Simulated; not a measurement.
# RbClCa4, r2SCAN: a self-consistent calculation at fixed positions

Program: an electronic-structure code (development build), plane waves with its own PAW datasets. The cell is a known structure type with other elements put in, at an estimated volume. It was generated, and needn't be a real material.

## Input

Lengths are in Å, energies in eV and positions fractional. Keys for the starting density, mixing and convergence are left out.

```yaml
crystal:
  lattice:
    - [0.0, 4.757494, 4.757494]
    - [4.757494, 0.0, 4.757494]
    - [4.757494, 4.757494, 0.0]
  atoms:
    - { symbol: Rb, position: [0.5, 0.5, 0.5] }
    - { symbol: Cl, position: [0.0, 0.0, 0.0] }
    - { symbol: Ca, position: [0.127, 0.127, 0.127] }
    - { symbol: Ca, position: [0.619, 0.127, 0.127] }
    - { symbol: Ca, position: [0.127, 0.127, 0.619] }
    - { symbol: Ca, position: [0.127, 0.619, 0.127] }
kpoints:
  mp_grid: { grid: [4, 4, 4], shift: [0.0, 0.0, 0.0] }
magnetization:
  spin_polarized: false
scf:
  occupations: { method: fermi_dirac, width: 0.0144 }
  lower_state_search: "off"
hamiltonian:
  pseudopotentials: { kind: paw }
  xc: r2scan
basis:
  ecutwfc: 500
```

## Result

- Free energy: -11639.4642 eV per cell, -1939.9107 eV per atom (its zero depends on the PAW datasets)
- Energy extrapolated to zero smearing: -11639.4559 eV per cell
- Valence electrons: 56
- k-points at the start of the run: 8
- Spin: not polarised

Electrons near each atom are the smooth valence density's integral over a sphere (radii in Å: Rb 1.40, Cl 1.28, Ca 1.40). The spheres may overlap, only waves up to 11 Å⁻¹ are summed, and the values aren't ionic charges.

| Atom | Electrons |
|---|---|
| Rb 1 | 7.50 |
| Cl 2 | 7.12 |
| Ca 3 | 8.89 |
| Ca 4 | 8.89 |
| Ca 5 | 8.89 |
| Ca 6 | 8.89 |

Long-wave Fourier components of the smooth valence density, as its integral over the cell times exp(-iG·r), in electrons:

| h k l | d, Å | Re | Im |
|---|---|---|---|
| 0 0 1 | 5.494 | 9.71 | -11.7 |
| 0 1 0 | 5.494 | 9.71 | -11.7 |
| 1 0 0 | 5.494 | 9.71 | -11.7 |
| 1 1 1 | 5.494 | 9.71 | 11.7 |
| 0 1 1 | 4.758 | 10.5 | 0.00 |
| 1 0 1 | 4.758 | 10.5 | 0.00 |
| 1 1 0 | 4.758 | 10.5 | 0.00 |
| 0 1 -1 | 3.364 | 9.14 | 0.00 |
| 1 0 -1 | 3.364 | 9.14 | 0.00 |
| 1 1 2 | 3.364 | 9.14 | 0.00 |
| 1 2 1 | 3.364 | 9.14 | 0.00 |
| 1 -1 0 | 3.364 | 9.14 | 0.00 |
| 2 1 1 | 3.364 | 9.14 | 0.00 |
| 0 1 2 | 2.869 | -8.21 | -7.42 |

This state isn't known to be the ground state.
